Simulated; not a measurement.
# CdLa3N, PBEsol: a self-consistent calculation at fixed positions

Program: an electronic-structure code (development build), plane waves with its own PAW datasets. The cell is a known structure type with other elements put in, at an estimated volume. It was generated, and needn't be a real material.

## Input

Lengths are in Å, energies in eV and positions fractional. Keys for the starting density, mixing and convergence are left out.

```yaml
crystal:
  lattice:
    - [5.018791, 0.0, 0.0]
    - [0.0, 5.018791, 0.0]
    - [0.0, 0.0, 5.018791]
  atoms:
    - { symbol: Cd, position: [0.0, 0.0, 0.0] }
    - { symbol: La, position: [0.5, 0.5, 0.0] }
    - { symbol: La, position: [0.0, 0.5, 0.5] }
    - { symbol: La, position: [0.5, 0.0, 0.5] }
    - { symbol: "N", position: [0.5, 0.5, 0.5] }
kpoints:
  mp_grid: { grid: [4, 4, 4], shift: [0.0, 0.0, 0.0] }
magnetization:
  spin_polarized: false
scf:
  occupations: { method: methfessel_paxton, width: 0.0126 }
  lower_state_search: "off"
hamiltonian:
  pseudopotentials: { kind: paw }
  xc: pbesol
basis:
  ecutwfc: 420
```

## Result

- Free energy: -27050.1201 eV per cell, -5410.0240 eV per atom (its zero depends on the PAW datasets)
- Energy extrapolated to zero smearing: -27050.1199 eV per cell
- Valence electrons: 58
- k-points at the start of the run: 10
- Spin: not polarised

Electrons near each atom are the smooth valence density's integral over a sphere (radii in Å: Cd 1.40, La 1.40, N 1.02). The spheres may overlap, only waves up to 11 Å⁻¹ are summed, and the values aren't ionic charges.

| Atom | Electrons |
|---|---|
| Cd 1 | 18.79 |
| La 2 | 8.32 |
| La 3 | 8.32 |
| La 4 | 8.32 |
| N 5 | 4.84 |

Long-wave Fourier components of the smooth valence density, as its integral over the cell times exp(-iG·r), in electrons:

| h k l | d, Å | Re | Im |
|---|---|---|---|
| 0 0 1 | 5.019 | 5.38 | 0.00 |
| 0 1 0 | 5.019 | 5.38 | 0.00 |
| 1 0 0 | 5.019 | 5.38 | 0.00 |
| 0 1 1 | 3.549 | 13.7 | 0.00 |
| 0 1 -1 | 3.549 | 13.7 | 0.00 |
| 1 0 1 | 3.549 | 13.7 | 0.00 |
| 1 0 -1 | 3.549 | 13.7 | 0.00 |
| 1 1 0 | 3.549 | 13.7 | 0.00 |
| 1 -1 0 | 3.549 | 13.7 | 0.00 |
| 1 1 1 | 2.898 | 20.9 | 0.00 |
| 1 1 -1 | 2.898 | 20.9 | 0.00 |
| 1 -1 1 | 2.898 | 20.9 | 0.00 |
| 1 -1 -1 | 2.898 | 20.9 | 0.00 |
| 0 0 2 | 2.509 | 23.1 | 0.00 |

This state isn't known to be the ground state.
